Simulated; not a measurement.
# Mn2In4S8, r2SCAN: a self-consistent calculation at fixed positions

Program: an electronic-structure code (development build), plane waves with its own PAW datasets. The cell matches entry 9012325 of the Crystallography Open Database, at 1.028 times its volume per atom.

## Input

Lengths are in Å, energies in eV and positions fractional. Keys for the starting density, mixing and convergence are left out.

```yaml
crystal:
  lattice:
    - [0.0, 5.396497, 5.396497]
    - [5.396497, 0.0, 5.396497]
    - [5.396497, 5.396497, 0.0]
  atoms:
    - { symbol: Mn, position: [0.0, 0.0, 0.0] }
    - { symbol: Mn, position: [0.25, 0.25, 0.25] }
    - { symbol: In, position: [0.625, 0.625, 0.625] }
    - { symbol: In, position: [0.125, 0.625, 0.625] }
    - { symbol: In, position: [0.625, 0.625, 0.125] }
    - { symbol: In, position: [0.625, 0.125, 0.625] }
    - { symbol: S, position: [0.384, 0.384, 0.384] }
    - { symbol: S, position: [0.402, 0.866, 0.866] }
    - { symbol: S, position: [0.384, 0.384, 0.848] }
    - { symbol: S, position: [0.866, 0.402, 0.866] }
    - { symbol: S, position: [0.848, 0.384, 0.384] }
    - { symbol: S, position: [0.866, 0.866, 0.866] }
    - { symbol: S, position: [0.384, 0.848, 0.384] }
    - { symbol: S, position: [0.866, 0.866, 0.402] }
kpoints:
  mp_grid: { grid: [3, 3, 3], shift: [0.0, 0.0, 0.0] }
magnetization:
  spin_polarized: false
scf:
  occupations: { method: fermi_dirac }
  lower_state_search: "off"
hamiltonian:
  pseudopotentials: { kind: paw }
  xc: r2scan
basis:
  ecutwfc: 500
```

## Result

- Free energy: -37505.8859 eV per cell, -2678.9919 eV per atom (its zero depends on the PAW datasets)
- Energy extrapolated to zero smearing: -37505.7009 eV per cell
- Valence electrons: 130
- k-points at the start of the run: 4
- Spin: not polarised

Electrons near each atom are the smooth valence density's integral over a sphere (radii in Å: Mn 1.40, In 1.40, S 1.32). The spheres may overlap, only waves up to 11 Å⁻¹ are summed, and the values aren't ionic charges.

| Atom | Electrons |
|---|---|
| Mn 1 | 13.99 |
| Mn 2 | 13.99 |
| In 3 | 11.43 |
| In 4 | 11.43 |
| In 5 | 11.43 |
| In 6 | 11.43 |
| S 7 | 5.37 |
| S 8 | 5.37 |
| S 9 | 5.37 |
| S 10 | 5.37 |
| S 11 | 5.37 |
| S 12 | 5.37 |
| S 13 | 5.37 |
| S 14 | 5.37 |

Long-wave Fourier components of the smooth valence density, as its integral over the cell times exp(-iG·r), in electrons:

| h k l | d, Å | Re | Im |
|---|---|---|---|
| 0 0 1 | 6.231 | -4.56 | 4.56 |
| 0 1 0 | 6.231 | -4.56 | 4.56 |
| 1 0 0 | 6.231 | -4.56 | 4.56 |
| 1 1 1 | 6.231 | -4.56 | -4.56 |
| 0 1 -1 | 3.816 | 23.6 | 0.00 |
| 1 0 -1 | 3.816 | 23.6 | 0.00 |
| 1 1 2 | 3.816 | 23.6 | 0.00 |
| 1 -1 0 | 3.816 | 23.6 | 0.00 |
| 1 2 1 | 3.816 | 23.6 | 0.00 |
| 2 1 1 | 3.816 | 23.6 | 0.00 |
| 0 1 2 | 3.254 | 21.7 | 21.7 |
| 0 2 1 | 3.254 | 21.7 | 21.7 |
| 1 0 2 | 3.254 | 21.7 | 21.7 |
| 1 1 -1 | 3.254 | 21.7 | -21.7 |

This state isn't known to be the ground state.
